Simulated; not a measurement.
# Ni4GaZn, PBEsol: a self-consistent calculation at fixed positions

Program: an electronic-structure code (development build), plane waves with its own PAW datasets. The cell is a known structure type with other elements put in, at an estimated volume. It was generated, and needn't be a real material.

## Input

Lengths are in Å, energies in eV and positions fractional. Keys for the starting density, mixing and convergence are left out.

```yaml
crystal:
  lattice:
    - [0.0, 3.46130119, 3.46130119]
    - [3.46130119, 0.0, 3.46130119]
    - [3.46130119, 3.46130119, 0.0]
  atoms:
    - { symbol: Ni, position: [0.625, 0.625, 0.625] }
    - { symbol: Ni, position: [0.125, 0.625, 0.625] }
    - { symbol: Ni, position: [0.625, 0.625, 0.125] }
    - { symbol: Ni, position: [0.625, 0.125, 0.625] }
    - { symbol: Ga, position: [0.0, 0.0, 0.0] }
    - { symbol: Zn, position: [0.25, 0.25, 0.25] }
kpoints:
  mp_grid: { grid: [5, 5, 5], shift: [0.0, 0.0, 0.0] }
magnetization:
  spin_polarized: false
scf:
  occupations: { method: fermi_dirac }
  lower_state_search: "off"
hamiltonian:
  pseudopotentials: { kind: paw }
  xc: pbesol
basis:
  ecutwfc: 420
```

## Result

- Free energy: -30243.6082 eV per cell, -5040.6014 eV per atom (its zero depends on the PAW datasets)
- Energy extrapolated to zero smearing: -30243.4813 eV per cell
- Valence electrons: 97
- k-points at the start of the run: 10
- Spin: not polarised

Electrons near each atom are the smooth valence density's integral over a sphere (radii in Å: Ni 1.38, Ga 1.40, Zn 1.40). The spheres may overlap, only waves up to 11 Å⁻¹ are summed, and the values aren't ionic charges.

| Atom | Electrons |
|---|---|
| Ni 1 | 17.72 |
| Ni 2 | 17.72 |
| Ni 3 | 17.72 |
| Ni 4 | 17.72 |
| Ga 5 | 11.70 |
| Zn 6 | 10.97 |

Long-wave Fourier components of the smooth valence density, as its integral over the cell times exp(-iG·r), in electrons:

| h k l | d, Å | Re | Im |
|---|---|---|---|
| 0 0 1 | 3.997 | -11.2 | 11.9 |
| 0 1 0 | 3.997 | -11.2 | 11.9 |
| 1 0 0 | 3.997 | -11.2 | 11.9 |
| 1 1 1 | 3.997 | -11.2 | -11.9 |
| 0 1 1 | 3.461 | 0.68 | 0.00 |
| 1 0 1 | 3.461 | 0.68 | 0.00 |
| 1 1 0 | 3.461 | 0.68 | 0.00 |
| 0 1 -1 | 2.447 | 15.4 | 0.00 |
| 1 0 -1 | 2.447 | 15.4 | 0.00 |
| 1 1 2 | 2.447 | 15.4 | 0.00 |
| 1 2 1 | 2.447 | 15.4 | 0.00 |
| 1 -1 0 | 2.447 | 15.4 | 0.00 |
| 2 1 1 | 2.447 | 15.4 | 0.00 |
| 0 1 2 | 2.087 | 22.4 | 21.9 |

This state isn't known to be the ground state.
